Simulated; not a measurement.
# S4Co6Bi4, a composed functional: a self-consistent calculation at fixed positions

Program: an electronic-structure code (development build), plane waves with its own PAW datasets. The cell is a known structure type with other elements put in, then strained and with its atoms displaced. It was generated, and needn't be a real material.

## Input

Lengths are in Å, energies in eV and positions fractional. Keys for the starting density, mixing and convergence are left out.

```yaml
crystal:
  lattice:
    - [5.410587, 3.995091, -0.070674]
    - [5.453769, -4.054283, -0.054222]
    - [0.026222, -4.012498, -5.802565]
  atoms:
    - { symbol: S, position: [0.502711, 0.743498, 0.15751] }
    - { symbol: S, position: [0.078212, 0.676748, 0.833369] }
    - { symbol: S, position: [0.495854, 0.265715, 0.775549] }
    - { symbol: S, position: [0.900085, 0.329721, 0.154661] }
    - { symbol: Co, position: [0.022532, 0.9937, 0.502393] }
    - { symbol: Co, position: [0.503095, 0.472799, 0.506614] }
    - { symbol: Bi, position: [0.52439, 0.218405, 0.292507] }
    - { symbol: Bi, position: [0.499267, 0.76953, 0.72438] }
    - { symbol: Co, position: [0.215545, 0.044022, 0.20713] }
    - { symbol: Co, position: [0.75303, 0.968307, 0.796943] }
    - { symbol: Bi, position: [0.952954, 0.271065, 0.732275] }
    - { symbol: Bi, position: [0.003479, 0.770106, 0.252322] }
    - { symbol: Co, position: [0.809862, 0.732218, 0.522411] }
    - { symbol: Co, position: [0.23536, 0.243882, 0.503939] }
kpoints:
  mp_grid: { grid: [3, 3, 3], shift: [0.0, 0.5, 0.0] }
magnetization:
  spin_polarized: false
scf:
  occupations: { method: fermi_dirac }
  lower_state_search: "off"
hamiltonian:
  pseudopotentials: { kind: paw }
  xc: { exchange: r2scan, correlation: pbe }
total_charge: -1
basis:
  ecutwfc: 500
```

## Result

- Free energy: -84032.1537 eV per cell, -6002.2967 eV per atom (its zero depends on the PAW datasets)
- Energy extrapolated to zero smearing: -84031.9657 eV per cell
- Valence electrons: 187
- k-points at the start of the run: 14
- Spin: not polarised

Electrons near each atom are the smooth valence density's integral over a sphere (radii in Å: S 1.32, Co 1.39, Bi 1.40). The spheres may overlap, only waves up to 11 Å⁻¹ are summed, and the values aren't ionic charges.

| Atom | Electrons |
|---|---|
| S 1 | 5.28 |
| S 2 | 5.47 |
| S 3 | 5.85 |
| S 4 | 5.43 |
| Co 5 | 16.83 |
| Co 6 | 17.21 |
| Bi 7 | 12.86 |
| Bi 8 | 12.91 |
| Co 9 | 16.71 |
| Co 10 | 17.01 |
| Bi 11 | 12.93 |
| Bi 12 | 12.94 |
| Co 13 | 16.87 |
| Co 14 | 16.78 |

Long-wave Fourier components of the smooth valence density, as its integral over the cell times exp(-iG·r), in electrons:

| h k l | d, Å | Re | Im |
|---|---|---|---|
| 0 0 1 | 5.810 | -51.6 | 4.45 |
| 0 1 1 | 5.683 | -0.46 | 1.39 |
| 0 1 0 | 5.664 | 27.9 | -2.97 |
| 1 0 0 | 5.655 | 8.74 | 3.01 |
| 1 0 -1 | 5.604 | 27.0 | 6.85 |
| 1 1 0 | 5.432 | -0.36 | 2.65 |
| 1 -1 -1 | 4.024 | -1.01 | 16.6 |
| 1 1 1 | 3.993 | -2.26 | -7.86 |
| 1 1 -1 | 3.944 | 0.34 | -0.24 |
| 1 0 1 | 3.334 | -27.0 | -0.39 |
| 0 1 2 | 3.333 | -20.0 | 1.71 |
| 0 1 -1 | 3.322 | 11.9 | 7.88 |
| 1 -1 0 | 3.315 | 48.6 | -9.96 |
| 1 0 -2 | 3.303 | 12.3 | -2.80 |

This state isn't known to be the ground state.
